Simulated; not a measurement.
# Mo2C3Er2, r2SCAN: a self-consistent calculation at fixed positions

Program: an electronic-structure code (development build), plane waves with its own PAW datasets. The cell is strained, with displaced atoms. It was generated, and needn't be a real material.

## Input

Lengths are in Å, energies in eV and positions fractional. Keys for the starting density, mixing and convergence are left out.

```yaml
crystal:
  lattice:
    - [-0.004706, 3.343483, 0.004189]
    - [5.833821, -1.679961, -0.001494]
    - [2.06374, -0.00956, -5.302122]
  atoms:
    - { symbol: Mo, position: [0.150561, 0.307568, 0.674691] }
    - { symbol: Mo, position: [0.859202, 0.686109, 0.338317] }
    - { symbol: C, position: [0.017787, 0.004211, 0.991592] }
    - { symbol: Er, position: [0.390086, 0.780663, 0.826077] }
    - { symbol: Er, position: [0.609355, 0.232296, 0.157459] }
    - { symbol: C, position: [0.761368, 0.492642, 0.750178] }
    - { symbol: C, position: [0.244713, 0.493799, 0.267049] }
kpoints:
  mp_grid: { grid: [6, 4, 4], shift: [0.5, 0.0, 0.0] }
magnetization:
  spin_polarized: false
scf:
  occupations: { method: cold, width: 0.2785 }
hamiltonian:
  pseudopotentials: { kind: paw }
  xc: r2scan
basis:
  ecutwfc: 500
```

## Result

- Free energy: -34885.2672 eV per cell, -4983.6096 eV per atom (its zero depends on the PAW datasets)
- Energy extrapolated to zero smearing: -34885.1773 eV per cell
- Valence electrons: 84
- k-points at the start of the run: 48
- Spin: not polarised

Electrons near each atom are the smooth valence density's integral over a sphere (radii in Å: Mo 1.40, C 1.06, Er 1.40). The spheres may overlap, only waves up to 11 Å⁻¹ are summed, and the values aren't ionic charges.

| Atom | Electrons |
|---|---|
| Mo 1 | 13.03 |
| Mo 2 | 12.85 |
| C 3 | 3.86 |
| Er 4 | 20.10 |
| Er 5 | 20.18 |
| C 6 | 3.95 |
| C 7 | 3.89 |

Long-wave Fourier components of the smooth valence density, as its integral over the cell times exp(-iG·r), in electrons:

| h k l | d, Å | Re | Im |
|---|---|---|---|
| 0 1 0 | 5.434 | -6.27 | -0.79 |
| 0 0 1 | 5.302 | 11.0 | 1.63 |
| 0 1 1 | 4.753 | -3.17 | -0.70 |
| 0 1 -1 | 3.251 | 20.7 | -3.45 |
| 1 -1 0 | 3.197 | -11.9 | -1.59 |
| 1 0 0 | 3.194 | -10.4 | -0.65 |
| 1 -1 -1 | 2.880 | 10.6 | -0.44 |
| 0 2 1 | 2.879 | -22.5 | 0.62 |
| 1 0 1 | 2.872 | 7.83 | 0.05 |
| 0 1 2 | 2.820 | -27.8 | -1.20 |
| 0 2 0 | 2.717 | -29.2 | 1.96 |
| 0 0 2 | 2.651 | -21.8 | -0.06 |
| 1 0 -1 | 2.618 | -31.7 | 0.90 |
| 1 -1 1 | 2.615 | -32.0 | -1.69 |

This state isn't known to be the ground state.
